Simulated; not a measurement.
# Re2Ti2, r2SCAN with spin-orbit coupling: a self-consistent calculation at fixed positions

Program: an electronic-structure code (development build), plane waves with its own PAW datasets. The cell is strained, with displaced atoms. It was generated, and needn't be a real material.

## Input

Lengths are in Å, energies in eV and positions fractional. Keys for the starting density, mixing and convergence are left out.

```yaml
crystal:
  lattice:
    - [6.22125, -0.01216, -0.005505]
    - [-0.00608, 3.121292, 0.021152]
    - [-0.002753, 0.021152, 3.096858]
  atoms:
    - { symbol: Re, position: [0.043558, 0.007578, 0.020236] }
    - { symbol: Re, position: [0.490032, 0.993549, 0.992554] }
    - { symbol: Ti, position: [0.266018, 0.510763, 0.457106] }
    - { symbol: Ti, position: [0.731229, 0.434003, 0.447695] }
kpoints:
  mp_grid: { grid: [3, 6, 6], shift: [0.0, 0.0, 0.5] }
magnetization:
  noncollinear: true
  spin_orbit: true
scf:
  occupations: { method: fermi_dirac }
hamiltonian:
  pseudopotentials: { kind: paw_fr }
  xc: r2scan
basis:
  ecutwfc: 500
```

## Result

- Free energy: -26720.5482 eV per cell, -6680.1371 eV per atom (its zero depends on the PAW datasets)
- Energy extrapolated to zero smearing: -26720.4895 eV per cell
- Valence electrons: 54
- k-points at the start of the run: 54
- Spin: spinor wavefunctions, with every site's spin moment under 0.01 μB

Electrons near each atom are the smooth valence density's integral over a sphere (radii in Å: Re 1.40, Ti 1.40). The spheres may overlap, only waves up to 11 Å⁻¹ are summed, and the values aren't ionic charges.

| Atom | Electrons |
|---|---|
| Re 1 | 13.79 |
| Re 2 | 14.01 |
| Ti 3 | 11.71 |
| Ti 4 | 11.19 |

Long-wave Fourier components of the smooth valence density, as its integral over the cell times exp(-iG·r), in electrons:

| h k l | d, Å | Re | Im |
|---|---|---|---|
| 1 0 0 | 6.221 | -2.75 | -4.35 |
| 0 1 0 | 3.121 | 2.78 | -2.61 |
| 2 0 0 | 3.111 | 1.15 | -3.69 |
| 0 0 1 | 3.097 | 2.70 | -5.18 |
| 1 -1 0 | 2.794 | -2.01 | -1.55 |
| 1 1 0 | 2.785 | 4.27 | -2.27 |
| 1 0 -1 | 2.774 | 0.98 | -1.52 |
| 1 0 1 | 2.770 | 1.19 | -3.15 |
| 0 1 1 | 2.213 | 20.0 | 4.25 |
| 2 -1 0 | 2.208 | 20.8 | -3.80 |
| 2 1 0 | 2.199 | 19.1 | -0.32 |
| 2 0 -1 | 2.196 | 20.4 | -4.71 |
| 2 0 1 | 2.193 | 19.2 | 0.81 |
| 0 1 -1 | 2.183 | 20.9 | -0.92 |

This state isn't known to be the ground state.
